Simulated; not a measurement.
# Si2Ir3Er, PBE +U: a self-consistent calculation at fixed positions

Program: an electronic-structure code (development build), plane waves with its own PAW datasets. The cell is a known structure type with other elements put in, then strained and with its atoms displaced. It was generated, and needn't be a real material.

## Input

Lengths are in Å, energies in eV and positions fractional. Keys for the starting density, mixing and convergence are left out.

```yaml
crystal:
  lattice:
    - [5.670155, 0.027263, 0.003028]
    - [2.811441, -4.898962, 0.079377]
    - [0.06634, 0.051804, -3.258639]
  atoms:
    - { symbol: Si, position: [0.25979, 0.344498, 0.005691], spin: 0.0 }
    - { symbol: Si, position: [0.650295, 0.6608, 0.037899], spin: 0.0 }
    - { symbol: Ir, position: [0.530165, 0.436674, 0.422345], spin: 1.0 }
    - { symbol: Ir, position: [0.997018, 0.505399, 0.527214], spin: -1.0 }
    - { symbol: Ir, position: [0.514852, 0.005738, 0.535879], spin: 1.0 }
    - { symbol: Er, position: [0.950464, 0.973066, 0.023976], spin: -3.0 }
kpoints:
  mp_grid: { grid: [4, 4, 6], shift: [0.5, 0.5, 0.0] }
magnetization:
  spin_polarized: true
scf:
  occupations: { method: fermi_dirac, width: 0.0304 }
hamiltonian:
  pseudopotentials: { kind: paw }
  xc: pbe
  hubbard:
    projectors: all-electron-ortho-atomic
    sites:
      - { species: Er, l: f, u_eff: 2.35 }
      - { species: Ir, l: d, u_eff: 2.29 }
basis:
  ecutwfc: 420
```

## Result

- Free energy: -49160.6103 eV per cell, -8193.4351 eV per atom (its zero depends on the PAW datasets)
- Energy extrapolated to zero smearing: -49160.6015 eV per cell
- Valence electrons: 81
- k-points at the start of the run: 48
- Spin: collinear
- Total spin moment of the cell: about -2.6 μB

Electrons near each atom are the smooth valence density's integral over a sphere (radii in Å: Si 1.40, Ir 1.40, Er 1.40). The spheres may overlap, only waves up to 11 Å⁻¹ are summed, and the values aren't ionic charges. The spin moments are the program's own, from other spheres that don't overlap.

| Atom | Electrons | Spin moment, μB |
|---|---|---|
| Si 1 | 5.29 | 0.00 |
| Si 2 | 4.68 | 0.00 |
| Ir 3 | 16.57 | 0.00 |
| Ir 4 | 16.88 | 0.00 |
| Ir 5 | 16.58 | 0.00 |
| Er 6 | 20.04 | -2.64 |

Long-wave Fourier components of the smooth valence density, as its integral over the cell times exp(-iG·r), in electrons:

| h k l | d, Å | Re | Im |
|---|---|---|---|
| 1 0 0 | 4.929 | 2.27 | 9.34 |
| 0 1 0 | 4.911 | 2.55 | -2.27 |
| 1 1 0 | 4.891 | -0.64 | 12.6 |
| 0 0 1 | 3.257 | -13.0 | -3.53 |
| 1 -1 0 | 2.846 | 4.25 | -2.57 |
| 2 1 0 | 2.834 | 1.36 | 8.67 |
| 1 2 0 | 2.824 | 5.02 | 4.57 |
| 1 0 1 | 2.760 | 21.5 | 3.45 |
| 0 1 -1 | 2.755 | 21.1 | 2.76 |
| 1 1 1 | 2.713 | 22.0 | -6.39 |
| 1 1 -1 | 2.710 | 19.3 | 12.5 |
| 1 0 -1 | 2.677 | 18.2 | -0.42 |
| 0 1 1 | 2.676 | 18.3 | 7.73 |
| 2 0 0 | 2.464 | 32.7 | 2.64 |

This state isn't known to be the ground state. An open f shell has many self-consistent states, and a run often ends in a higher one.
